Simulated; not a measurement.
# I4YbOs, r2SCAN: a self-consistent calculation at fixed positions

Program: an electronic-structure code (development build), plane waves with its own PAW datasets. The cell is a known structure type with other elements put in, at an estimated volume. It was generated, and needn't be a real material.

## Input

Lengths are in Å, energies in eV and positions fractional. Keys for the starting density, mixing and convergence are left out.

```yaml
crystal:
  lattice:
    - [0.0, 6.144333, 0.0]
    - [6.144333, 0.0, 0.0]
    - [3.072167, 3.072167, -5.768906]
  atoms:
    - { symbol: I, position: [0.63705, 0.62495, 0.24778] }
    - { symbol: I, position: [0.37505, 0.88483, 0.75222] }
    - { symbol: I, position: [0.11517, 0.12727, 0.24778] }
    - { symbol: I, position: [0.87273, 0.36295, 0.75222] }
    - { symbol: Yb, position: [0.75, 0.25, 0.5] }
    - { symbol: Os, position: [0.5, 0.5, 0.0] }
kpoints:
  mp_grid: { grid: [4, 4, 3], shift: [0.5, 0.5, 0.0] }
magnetization:
  spin_polarized: false
scf:
  occupations: { method: fermi_dirac, width: 0.0213 }
  lower_state_search: standard
hamiltonian:
  pseudopotentials: { kind: paw }
  xc: r2scan
basis:
  ecutwfc: 500
```

## Result

- Free energy: -55314.1679 eV per cell, -9219.0280 eV per atom (its zero depends on the PAW datasets)
- Energy extrapolated to zero smearing: -55314.1589 eV per cell
- Valence electrons: 108
- k-points at the start of the run: 24
- Spin: not polarised

Electrons near each atom are the smooth valence density's integral over a sphere (radii in Å: I 1.40, Yb 1.40, Os 1.40). The spheres may overlap, only waves up to 11 Å⁻¹ are summed, and the values aren't ionic charges.

| Atom | Electrons |
|---|---|
| I 1 | 15.25 |
| I 2 | 15.25 |
| I 3 | 15.25 |
| I 4 | 15.25 |
| Yb 5 | 22.58 |
| Os 6 | 14.70 |

Long-wave Fourier components of the smooth valence density, as its integral over the cell times exp(-iG·r), in electrons:

| h k l | d, Å | Re | Im |
|---|---|---|---|
| 0 0 1 | 5.769 | -6.80 | 0.00 |
| 0 1 1 | 5.423 | -12.0 | 22.3 |
| 1 0 1 | 5.423 | -12.0 | -22.3 |
| 0 1 0 | 5.423 | -12.0 | -22.3 |
| 1 0 0 | 5.423 | -12.0 | 22.3 |
| 1 1 1 | 4.345 | -7.62 | 0.00 |
| 1 -1 0 | 4.345 | -7.62 | 0.00 |
| 1 1 0 | 3.470 | 28.2 | -45.2 |
| 1 1 2 | 3.470 | 28.2 | 45.3 |
| 1 -1 1 | 3.470 | 28.2 | -45.3 |
| 1 -1 -1 | 3.470 | 28.2 | 45.2 |
| 0 1 -1 | 3.260 | -10.7 | 16.0 |
| 1 0 -1 | 3.260 | -10.7 | -16.0 |
| 0 1 2 | 3.260 | -10.7 | -16.0 |

This state isn't known to be the ground state.
